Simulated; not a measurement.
# OsLiPd2, r2SCAN: a self-consistent calculation at fixed positions

Program: an electronic-structure code (development build), plane waves with its own PAW datasets. The cell is a known structure type with other elements put in, then strained and with its atoms displaced. It was generated, and needn't be a real material.

## Input

Lengths are in Å, energies in eV and positions fractional. Keys for the starting density, mixing and convergence are left out.

```yaml
crystal:
  lattice:
    - [0.022054, 2.967299, 2.91674]
    - [2.986824, -0.024678, 2.963472]
    - [2.86612, 2.893327, 0.096026]
  atoms:
    - { symbol: Os, position: [0.98516, 0.037161, 0.010235] }
    - { symbol: Li, position: [0.439611, 0.564676, 0.520194] }
    - { symbol: Pd, position: [0.273625, 0.23877, 0.201143] }
    - { symbol: Pd, position: [0.786702, 0.655315, 0.796605] }
kpoints:
  mp_grid: { grid: [5, 5, 6], shift: [0.5, 0.5, 0.5] }
magnetization:
  spin_polarized: false
scf:
  occupations: { method: fermi_dirac }
  lower_state_search: "off"
hamiltonian:
  pseudopotentials: { kind: paw }
  xc: r2scan
basis:
  ecutwfc: 500
```

## Result

- Free energy: -25570.5985 eV per cell, -6392.6496 eV per atom (its zero depends on the PAW datasets)
- Energy extrapolated to zero smearing: -25570.5426 eV per cell
- Valence electrons: 55
- k-points at the start of the run: 75
- Spin: not polarised

Electrons near each atom are the smooth valence density's integral over a sphere (radii in Å: Os 1.40, Li 1.40, Pd 1.40). The spheres may overlap, only waves up to 11 Å⁻¹ are summed, and the values aren't ionic charges.

| Atom | Electrons |
|---|---|
| Os 1 | 15.49 |
| Li 2 | 3.93 |
| Pd 3 | 17.92 |
| Pd 4 | 18.08 |

Long-wave Fourier components of the smooth valence density, as its integral over the cell times exp(-iG·r), in electrons:

| h k l | d, Å | Re | Im |
|---|---|---|---|
| 0 1 0 | 3.441 | 1.86 | -3.73 |
| 1 1 1 | 3.403 | 5.97 | -2.04 |
| 1 0 0 | 3.367 | 9.19 | -0.04 |
| 0 0 1 | 3.255 | 15.1 | -0.34 |
| 1 0 1 | 2.941 | -10.5 | 4.67 |
| 0 1 1 | 2.912 | -11.4 | -11.2 |
| 1 1 0 | 2.889 | -11.3 | -4.43 |
| 1 -1 0 | 2.106 | 19.5 | -4.70 |
| 1 2 1 | 2.104 | 20.2 | 4.07 |
| 2 1 1 | 2.080 | 22.4 | -0.87 |
| 0 1 -1 | 2.043 | 18.8 | 2.84 |
| 1 1 2 | 2.034 | 20.4 | 0.41 |
| 1 0 -1 | 2.002 | 20.3 | -1.29 |
| 0 2 1 | 1.795 | 4.85 | 0.69 |

This state isn't known to be the ground state.
